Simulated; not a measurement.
# CH4, a composed functional: a self-consistent calculation at fixed positions

Program: an electronic-structure code (development build), plane waves with its own PAW datasets. The system is an isolated atom, molecule or cluster in a periodic box.

## Input

Lengths are in Å, energies in eV and positions fractional. Keys for the starting density, mixing and convergence are left out.

```yaml
crystal:
  lattice:
    - [12.958567, 0.0, 0.0]
    - [0.0, 13.276353, 0.0]
    - [0.0, 0.0, 13.287146]
  atoms:
    - { symbol: C, position: [0.497683724, 0.493956342, 0.501892893] }
    - { symbol: H, position: [0.450908535, 0.469655448, 0.563113129] }
    - { symbol: H, position: [0.44796463, 0.505597544, 0.436886871] }
    - { symbol: H, position: [0.55203537, 0.437242028, 0.48452149] }
    - { symbol: H, position: [0.533926086, 0.562757972, 0.519676888] }
kpoints:
  mp_grid: { grid: [1, 1, 1], shift: [0, 0, 0] }
magnetization:
  spin_polarized: false
scf:
  occupations: { method: fermi_dirac }
hamiltonian:
  pseudopotentials: { kind: paw }
  xc:
    exchange: pbe
    correlation: pbe
    exx: { coeff: 0.313, omega: 0.271 }
basis:
  ecutwfc: 420
```

## Result

- Free energy: -315.8820 eV per cell, -63.1764 eV per atom (its zero depends on the PAW datasets)
- Valence electrons: 8
- k-points at the start of the run: 1
- Spin: not polarised

Electrons near each atom are the smooth valence density's integral over a sphere (radii in Å: C 1.06, H 0.66). The spheres may overlap, only waves up to 11 Å⁻¹ are summed, and the values aren't ionic charges.

| Atom | Electrons |
|---|---|
| C 1 | 4.72 |
| H 2 | 0.91 |
| H 3 | 0.88 |
| H 4 | 0.92 |
| H 5 | 0.92 |

Long-wave Fourier components of the smooth valence density, as its integral over the cell times exp(-iG·r), in electrons:

| h k l | d, Å | Re | Im |
|---|---|---|---|
| 0 0 1 | 13.287 | -7.65 | 0.07 |
| 0 1 0 | 13.276 | -7.64 | -0.30 |
| 1 0 0 | 12.959 | -7.63 | -0.15 |
| 0 1 1 | 9.392 | 7.31 | 0.22 |
| 0 1 -1 | 9.392 | 7.30 | 0.34 |
| 1 0 1 | 9.277 | 7.29 | 0.03 |
| 1 0 -1 | 9.277 | 7.30 | 0.18 |
| 1 1 0 | 9.273 | 7.28 | 0.45 |
| 1 -1 0 | 9.273 | 7.29 | -0.10 |
| 1 1 1 | 7.604 | -6.97 | -0.36 |
| 1 1 -1 | 7.604 | -6.97 | -0.42 |
| 1 -1 1 | 7.604 | -6.97 | 0.23 |
| 1 -1 -1 | 7.604 | -6.98 | 0.03 |
| 0 0 2 | 6.644 | 6.69 | -0.13 |

This state isn't known to be the ground state.
